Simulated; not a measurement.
# N8Zn4Ge4, a composed functional: a self-consistent calculation at fixed positions

Program: an electronic-structure code (development build), plane waves with its own PAW datasets. The cell is a known structure type with other elements put in, at an estimated volume, with no exact symmetry. It was generated, and needn't be a real material. It carries a charge of -2 e.

## Input

Lengths are in Å, energies in eV and positions fractional. Keys for the starting density, mixing and convergence are left out.

```yaml
crystal:
  lattice:
    - [5.46574081, 2.724e-05, 4.743e-05]
    - [3.229e-05, 6.454187, 7.366e-05]
    - [4.541e-05, 5.953e-05, 5.20511249]
  atoms:
    - { symbol: "N", position: [0.072472, 0.114573, 0.393898] }
    - { symbol: "N", position: [0.909892, 0.879918, 0.862775] }
    - { symbol: "N", position: [0.406017, 0.60624, 0.867456] }
    - { symbol: "N", position: [0.555046, 0.374897, 0.355945] }
    - { symbol: Zn, position: [0.080032, 0.621443, 0.994744] }
    - { symbol: Zn, position: [0.910929, 0.369794, 0.506896] }
    - { symbol: Zn, position: [0.414967, 0.122005, 0.499652] }
    - { symbol: Zn, position: [0.596756, 0.884738, 0.003488] }
    - { symbol: Ge, position: [0.080265, 0.129724, 0.016257] }
    - { symbol: Ge, position: [0.899328, 0.882096, 0.475407] }
    - { symbol: Ge, position: [0.429226, 0.627972, 0.479789] }
    - { symbol: Ge, position: [0.580264, 0.386812, 0.995235] }
    - { symbol: "N", position: [0.095552, 0.628991, 0.374253] }
    - { symbol: "N", position: [0.887511, 0.373512, 0.887916] }
    - { symbol: "N", position: [0.393733, 0.140138, 0.904516] }
    - { symbol: "N", position: [0.601862, 0.871961, 0.36657] }
kpoints:
  mp_grid: { grid: [4, 3, 4], shift: [0.5, 0.5, 0.0] }
magnetization:
  spin_polarized: false
scf:
  occupations: { method: fermi_dirac }
  lower_state_search: "off"
hamiltonian:
  pseudopotentials: { kind: paw }
  xc: { exchange: { rpw86: 0.32, slater: 0.68 }, correlation: vwn5 }
total_charge: -2
basis:
  ecutwfc: 420
```

## Result

- Free energy: -33233.0718 eV per cell, -2077.0670 eV per atom (its zero depends on the PAW datasets)
- Energy extrapolated to zero smearing: -33232.9876 eV per cell
- Valence electrons: 146
- k-points at the start of the run: 24
- Spin: not polarised

Electrons near each atom are the smooth valence density's integral over a sphere (radii in Å: N 1.02, Zn 1.40, Ge 1.40). The spheres may overlap, only waves up to 11 Å⁻¹ are summed, and the values aren't ionic charges.

| Atom | Electrons |
|---|---|
| N 1 | 5.12 |
| N 2 | 4.99 |
| N 3 | 5.06 |
| N 4 | 5.09 |
| Zn 5 | 12.26 |
| Zn 6 | 12.01 |
| Zn 7 | 12.09 |
| Zn 8 | 12.28 |
| Ge 9 | 13.93 |
| Ge 10 | 14.33 |
| Ge 11 | 13.97 |
| Ge 12 | 14.47 |
| N 13 | 4.98 |
| N 14 | 5.12 |
| N 15 | 5.07 |
| N 16 | 5.23 |

Long-wave Fourier components of the smooth valence density, as the integral over the cell of the density times exp(-iG·r), in electrons:

| h k l | d, Å | Re | Im |
|---|---|---|---|
| 0 1 0 | 6.454 | -0.01 | -1.02 |
| 1 0 0 | 5.466 | -0.82 | 2.85 |
| 0 0 1 | 5.205 | 0.81 | -4.27 |
| 1 1 0 | 4.171 | 3.77 | 1.17 |
| 1 -1 0 | 4.171 | 7.67 | 2.36 |
| 0 1 1 | 4.052 | -0.41 | -7.30 |
| 0 1 -1 | 4.052 | -3.87 | -2.85 |
| 1 0 1 | 3.769 | 0.32 | -0.10 |
| 1 0 -1 | 3.769 | 1.08 | -1.20 |
| 1 1 1 | 3.255 | 0.28 | -0.85 |
| 1 -1 -1 | 3.255 | -2.13 | -0.89 |
| 1 -1 1 | 3.255 | 1.30 | -6.34 |
| 1 1 -1 | 3.255 | -1.32 | 0.30 |
| 0 2 0 | 3.227 | 3.10 | -0.11 |

This state isn't known to be the ground state.
